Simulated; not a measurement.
# ZrTl3, a composed functional: a self-consistent calculation at fixed positions

Program: an electronic-structure code (development build), plane waves with its own PAW datasets. The cell is a known structure type with other elements put in, at an estimated volume, with no exact symmetry. It was generated, and needn't be a real material.

## Input

Lengths are in Å, energies in eV and positions fractional. Keys for the starting density, mixing and convergence are left out.

```yaml
crystal:
  lattice:
    - [4.63149752, 0.07426412, 0.06208049]
    - [0.07426412, 4.58912804, -0.06198405]
    - [0.06208049, -0.06198405, 4.39390457]
  atoms:
    - { symbol: Zr, position: [0.99776, 0.970897, 0.999598] }
    - { symbol: Tl, position: [0.006623, 0.505956, 0.492048] }
    - { symbol: Tl, position: [0.495082, 0.013509, 0.50685] }
    - { symbol: Tl, position: [0.511701, 0.527907, 0.964092] }
kpoints:
  mp_grid: { grid: [4, 4, 4], shift: [0.0, 0.0, 0.5] }
magnetization:
  spin_polarized: false
scf:
  occupations: { method: fermi_dirac }
  lower_state_search: "off"
hamiltonian:
  pseudopotentials: { kind: paw }
  xc: { exchange: r2scan, correlation: pbe }
basis:
  ecutwfc: 500
```

## Result

- Free energy: -38564.5288 eV per cell, -9641.1322 eV per atom (its zero depends on the PAW datasets)
- Energy extrapolated to zero smearing: -38564.4992 eV per cell
- Valence electrons: 51
- k-points at the start of the run: 32
- Spin: not polarised

Electrons near each atom are the smooth valence density's integral over a sphere (radii in Å: Zr 1.40, Tl 1.40). The spheres may overlap, only waves up to 11 Å⁻¹ are summed, and the values aren't ionic charges.

| Atom | Electrons |
|---|---|
| Zr 1 | 9.90 |
| Tl 2 | 11.43 |
| Tl 3 | 11.42 |
| Tl 4 | 11.42 |

Long-wave Fourier components of the smooth valence density, as its integral over the cell times exp(-iG·r), in electrons:

| h k l | d, Å | Re | Im |
|---|---|---|---|
| 1 0 0 | 4.628 | -1.13 | 0.13 |
| 0 1 0 | 4.586 | -1.18 | 2.79 |
| 0 0 1 | 4.391 | -1.38 | 2.05 |
| 1 1 0 | 3.312 | -1.51 | 0.45 |
| 1 0 1 | 3.232 | -1.08 | -1.18 |
| 0 1 -1 | 3.217 | -0.71 | 3.73 |
| 1 -1 0 | 3.205 | -1.29 | -1.16 |
| 1 0 -1 | 3.142 | -0.86 | 3.41 |
| 0 1 1 | 3.128 | -1.24 | 1.80 |
| 1 1 -1 | 2.645 | 22.0 | -2.58 |
| 1 1 1 | 2.644 | 22.7 | 0.12 |
| 1 -1 1 | 2.639 | 22.4 | 1.78 |
| 1 -1 -1 | 2.542 | 21.4 | -0.92 |
| 2 0 0 | 2.314 | 18.7 | -0.71 |

This state isn't known to be the ground state.
